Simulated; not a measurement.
# Bi4Pr2Au2, PBE: a self-consistent calculation at fixed positions

Program: an electronic-structure code (development build), plane waves with its own PAW datasets. The cell matches entry 1561801 of the Crystallography Open Database, at 0.963 times its volume per atom.

## Input

Lengths are in Å, energies in eV and positions fractional. Keys for the starting density, mixing and convergence are left out.

```yaml
crystal:
  lattice:
    - [4.56339935, 0.0, 0.0]
    - [0.0, 4.56339935, 0.0]
    - [0.0, 0.0, 9.74030855]
  atoms:
    - { symbol: Bi, position: [0.25, 0.25, 0.81824], spin: 0.0 }
    - { symbol: Bi, position: [0.75, 0.75, 0.18176], spin: 0.0 }
    - { symbol: Pr, position: [0.75, 0.75, 0.7625], spin: 2.0 }
    - { symbol: Pr, position: [0.25, 0.25, 0.2375], spin: -2.0 }
    - { symbol: Bi, position: [0.75, 0.25, 0.5], spin: 0.0 }
    - { symbol: Bi, position: [0.25, 0.75, 0.5], spin: 0.0 }
    - { symbol: Au, position: [0.75, 0.25, 0.0], spin: 0.0 }
    - { symbol: Au, position: [0.25, 0.75, 0.0], spin: 0.0 }
kpoints:
  mp_grid: { grid: [4, 4, 2], shift: [0.5, 0.5, 0.0] }
magnetization:
  spin_polarized: true
scf:
  occupations: { method: fermi_dirac }
hamiltonian:
  pseudopotentials: { kind: paw }
  xc: pbe
basis:
  ecutwfc: 420
```

## Result

- Free energy: -89758.5455 eV per cell, -11219.8182 eV per atom (its zero depends on the PAW datasets)
- Energy extrapolated to zero smearing: -89758.3804 eV per cell
- Valence electrons: 124
- k-points at the start of the run: 16 (the crystal's symmetry wasn't imposed)
- Spin: collinear
- Total spin moment of the cell: about 0.0 μB

Electrons near each atom are the smooth valence density's integral over a sphere (radii in Å: Bi 1.40, Pr 1.40, Au 1.40). The spheres may overlap, only waves up to 11 Å⁻¹ are summed, and the values aren't ionic charges. The spin moments are the program's own, from other spheres that don't overlap.

| Atom | Electrons | Spin moment, μB |
|---|---|---|
| Bi 1 | 12.98 | -0.01 |
| Bi 2 | 12.98 | 0.01 |
| Pr 3 | 10.48 | 2.17 |
| Pr 4 | 10.48 | -2.17 |
| Bi 5 | 12.90 | 0.00 |
| Bi 6 | 12.90 | 0.00 |
| Au 7 | 17.93 | 0.00 |
| Au 8 | 17.93 | 0.00 |

Long-wave Fourier components of the smooth valence density, as its integral over the cell times exp(-iG·r), in electrons:

| h k l | d, Å | Re | Im |
|---|---|---|---|
| 0 0 1 | 9.740 | 21.7 | 0.00 |
| 0 0 2 | 4.870 | 21.2 | 0.00 |
| 0 1 1 | 4.132 | 2.92 | 0.00 |
| 0 1 -1 | 4.132 | -2.92 | 0.00 |
| 1 0 1 | 4.132 | 2.93 | 0.00 |
| 1 0 -1 | 4.132 | -2.93 | 0.00 |
| 0 1 2 | 3.330 | 11.2 | 0.00 |
| 0 1 -2 | 3.330 | -11.2 | 0.00 |
| 1 0 2 | 3.330 | 11.2 | 0.00 |
| 1 0 -2 | 3.330 | -11.2 | 0.00 |
| 0 0 3 | 3.247 | -11.4 | 0.00 |
| 1 1 0 | 3.227 | 12.7 | 0.00 |
| 1 -1 0 | 3.227 | -12.7 | 0.00 |
| 1 1 1 | 3.063 | 0.11 | 0.00 |

This state isn't known to be the ground state. An open f shell has many self-consistent states, and a run often ends in a higher one.
